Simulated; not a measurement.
# AuF5Zn, a composed functional: a self-consistent calculation at fixed positions

Program: an electronic-structure code (development build), plane waves with its own PAW datasets. The cell is a known structure type with other elements put in, at an estimated volume. It was generated, and needn't be a real material.

## Input

Lengths are in Å, energies in eV and positions fractional. Keys for the starting density, mixing and convergence are left out.

```yaml
crystal:
  lattice:
    - [5.643941, 0.0, 0.0]
    - [0.032777, 5.075979, 0.0]
    - [-0.57622, -1.139044, 3.557171]
  atoms:
    - { symbol: Au, position: [0.0, 0.0, 0.0] }
    - { symbol: F, position: [0.1389, 0.2717, 0.8031] }
    - { symbol: F, position: [0.8611, 0.7283, 0.1969] }
    - { symbol: F, position: [0.5, 0.5, 0.5] }
    - { symbol: F, position: [0.686, 0.1416, 0.8871] }
    - { symbol: F, position: [0.314, 0.8584, 0.1129] }
    - { symbol: Zn, position: [0.5, 0.5, 0.0] }
kpoints:
  mp_grid: { grid: [3, 4, 5], shift: [0.5, 0.0, 0.5] }
magnetization:
  spin_polarized: false
scf:
  occupations: { method: methfessel_paxton, width: 0.0184 }
  lower_state_search: "off"
hamiltonian:
  pseudopotentials: { kind: paw }
  xc: { exchange: { slater: 0.85, rpw86: 0.15 }, correlation: pbe }
basis:
  ecutwfc: 420
```

## Result

- Free energy: -20015.6304 eV per cell, -2859.3758 eV per atom (its zero depends on the PAW datasets)
- Energy extrapolated to zero smearing: -20015.6304 eV per cell
- Valence electrons: 66
- k-points at the start of the run: 31
- Spin: not polarised

Electrons near each atom are the smooth valence density's integral over a sphere (radii in Å: Au 1.40, F 0.96, Zn 1.40). The spheres may overlap, only waves up to 11 Å⁻¹ are summed, and the values aren't ionic charges.

| Atom | Electrons |
|---|---|
| Au 1 | 18.11 |
| F 2 | 6.62 |
| F 3 | 6.62 |
| F 4 | 6.69 |
| F 5 | 6.66 |
| F 6 | 6.66 |
| Zn 7 | 11.61 |

Long-wave Fourier components of the smooth valence density, as its integral over the cell times exp(-iG·r), in electrons:

| h k l | d, Å | Re | Im |
|---|---|---|---|
| 1 0 0 | 5.573 | 2.32 | 0.00 |
| 0 1 0 | 4.834 | 5.10 | 0.00 |
| 1 -1 0 | 3.730 | 25.1 | 0.00 |
| 1 1 0 | 3.578 | 23.6 | 0.00 |
| 0 0 1 | 3.557 | 28.7 | 0.00 |
| 0 1 -1 | 3.403 | -1.92 | 0.00 |
| 1 0 -1 | 3.239 | 6.88 | 0.00 |
| 1 1 -1 | 3.075 | 16.2 | 0.00 |
| 1 0 1 | 2.804 | 8.33 | 0.00 |
| 2 0 0 | 2.787 | 15.1 | 0.00 |
| 1 -1 1 | 2.759 | -0.82 | 0.00 |
| 0 1 1 | 2.522 | 24.8 | 0.00 |
| 2 -1 0 | 2.459 | 7.95 | 0.00 |
| 1 -1 -1 | 2.422 | 15.2 | 0.00 |

This state isn't known to be the ground state.
